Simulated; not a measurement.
# TaCuN2, a composed functional: a self-consistent calculation at fixed positions

Program: an electronic-structure code (development build), plane waves with its own PAW datasets. The cell is a slab in vacuum. It was generated, and needn't be a real material.

## Input

Lengths are in Å, energies in eV and positions fractional. Keys for the starting density, mixing and convergence are left out.

```yaml
crystal:
  lattice:
    - [5.863341, 0.0, 0.0]
    - [0.708755, 5.181729, 0.0]
    - [0.0, 0.0, 10.593037]
  atoms:
    - { symbol: Ta, position: [0.44308, 0.180252, 0.102] }
    - { symbol: Cu, position: [0.994612, 0.912542, 0.022842] }
    - { symbol: "N", position: [0.332776, 0.864176, 0.070035] }
    - { symbol: "N", position: [0.589487, 0.486752, 0.118512] }
kpoints:
  mp_grid: { grid: [3, 4, 1], shift: [0.5, 0.0, 0.0] }
magnetization:
  spin_polarized: false
scf:
  occupations: { method: gaussian, width: 0.1575 }
  lower_state_search: "off"
hamiltonian:
  pseudopotentials: { kind: paw }
  xc: { exchange: rpbe, correlation: lda }
basis:
  ecutwfc: 420
```

## Result

- Free energy: -17469.1230 eV per cell, -4367.2808 eV per atom (its zero depends on the PAW datasets)
- Energy extrapolated to zero smearing: -17469.0966 eV per cell
- Valence electrons: 42
- k-points at the start of the run: 7
- Spin: not polarised

Electrons near each atom are the smooth valence density's integral over a sphere (radii in Å: Ta 1.40, Cu 1.40, N 1.02). The spheres may overlap, only waves up to 11 Å⁻¹ are summed, and the values aren't ionic charges.

| Atom | Electrons |
|---|---|
| Ta 1 | 11.25 |
| Cu 2 | 18.05 |
| N 3 | 4.71 |
| N 4 | 4.55 |

Long-wave Fourier components of the smooth valence density, as the integral over the cell of the density times exp(-iG·r), in electrons:

| h k l | d, Å | Re | Im |
|---|---|---|---|
| 0 0 1 | 10.593 | 36.0 | -15.3 |
| 1 0 0 | 5.809 | 1.55 | -4.42 |
| 0 0 2 | 5.296 | 22.6 | -22.4 |
| 0 1 0 | 5.182 | 17.1 | 3.20 |
| 1 0 1 | 5.094 | 2.83 | 2.59 |
| 1 0 -1 | 5.094 | 6.63 | -10.3 |
| 0 1 1 | 4.655 | 14.2 | 2.06 |
| 0 1 -1 | 4.655 | 19.2 | 7.23 |
| 1 1 0 | 4.157 | 12.8 | 8.84 |
| 1 0 2 | 3.914 | 8.36 | 5.42 |
| 1 0 -2 | 3.914 | 14.6 | -10.1 |
| 1 1 1 | 3.870 | 14.2 | 6.71 |
| 1 1 -1 | 3.870 | 10.7 | 9.87 |
| 0 1 2 | 3.704 | 12.7 | 2.44 |

This state isn't known to be the ground state.
